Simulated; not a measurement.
# O2NaKF2Ca2, PBEsol: a self-consistent calculation at fixed positions

Program: an electronic-structure code (development build), plane waves with its own PAW datasets. The cell is a crystal's, with a point defect. It was generated, and needn't be a real material.

## Input

Lengths are in Å, energies in eV and positions fractional. Keys for the starting density, mixing and convergence are left out.

```yaml
crystal:
  lattice:
    - [2.788363, 2.558845, -0.02464]
    - [2.695243, -2.465726, 0.081394]
    - [-0.143896, 0.268844, -13.800175]
  atoms:
    - { symbol: O, position: [0.242956, 0.264515, 0.997384] }
    - { symbol: O, position: [0.69159, 0.765414, 0.018264] }
    - { symbol: Na, position: [0.26835, 0.767159, 0.911043] }
    - { symbol: K, position: [0.75347, 0.265076, 0.09714] }
    - { symbol: F, position: [0.2723, 0.272959, 0.502386] }
    - { symbol: F, position: [0.765612, 0.749441, 0.501756] }
    - { symbol: Ca, position: [0.235478, 0.737672, 0.600234] }
    - { symbol: Ca, position: [0.712938, 0.225214, 0.404211] }
kpoints:
  mp_grid: { grid: [5, 5, 2], shift: [0.5, 0.5, 0.0] }
magnetization:
  spin_polarized: false
scf:
  occupations: { method: fermi_dirac }
  lower_state_search: "off"
hamiltonian:
  pseudopotentials: { kind: paw }
  xc: pbesol
total_charge: -1
basis:
  ecutwfc: 420
```

## Result

- Free energy: -9297.9756 eV per cell, -1162.2470 eV per atom (its zero depends on the PAW datasets)
- Energy extrapolated to zero smearing: -9297.8797 eV per cell
- Valence electrons: 65
- k-points at the start of the run: 26
- Spin: not polarised

Electrons near each atom are the smooth valence density's integral over a sphere (radii in Å: O 0.95, Na 1.40, K 1.40, F 0.96, Ca 1.40). The spheres may overlap, only waves up to 11 Å⁻¹ are summed, and the values aren't ionic charges.

| Atom | Electrons |
|---|---|
| O 1 | 5.42 |
| O 2 | 5.44 |
| Na 3 | 8.55 |
| K 4 | 8.31 |
| F 5 | 6.77 |
| F 6 | 6.75 |
| Ca 7 | 8.58 |
| Ca 8 | 8.58 |

Long-wave Fourier components of the smooth valence density, as its integral over the cell times exp(-iG·r), in electrons:

| h k l | d, Å | Re | Im |
|---|---|---|---|
| 0 0 1 | 13.789 | -2.95 | -0.51 |
| 0 0 2 | 6.894 | 36.9 | -1.59 |
| 0 0 3 | 4.596 | -0.38 | -0.22 |
| 1 0 0 | 3.770 | -3.47 | -1.54 |
| 1 0 1 | 3.651 | 13.8 | -0.65 |
| 0 1 0 | 3.636 | -0.20 | 1.27 |
| 1 0 -1 | 3.622 | -16.0 | -2.40 |
| 0 1 -1 | 3.555 | 14.2 | 1.33 |
| 0 1 1 | 3.478 | -12.6 | 0.99 |
| 0 0 4 | 3.447 | 2.46 | 0.09 |
| 1 0 2 | 3.330 | -0.89 | -3.55 |
| 1 0 -2 | 3.286 | -3.78 | 0.92 |
| 0 1 -2 | 3.277 | -1.48 | -1.55 |
| 0 1 2 | 3.159 | 0.46 | 3.17 |

This state isn't known to be the ground state.
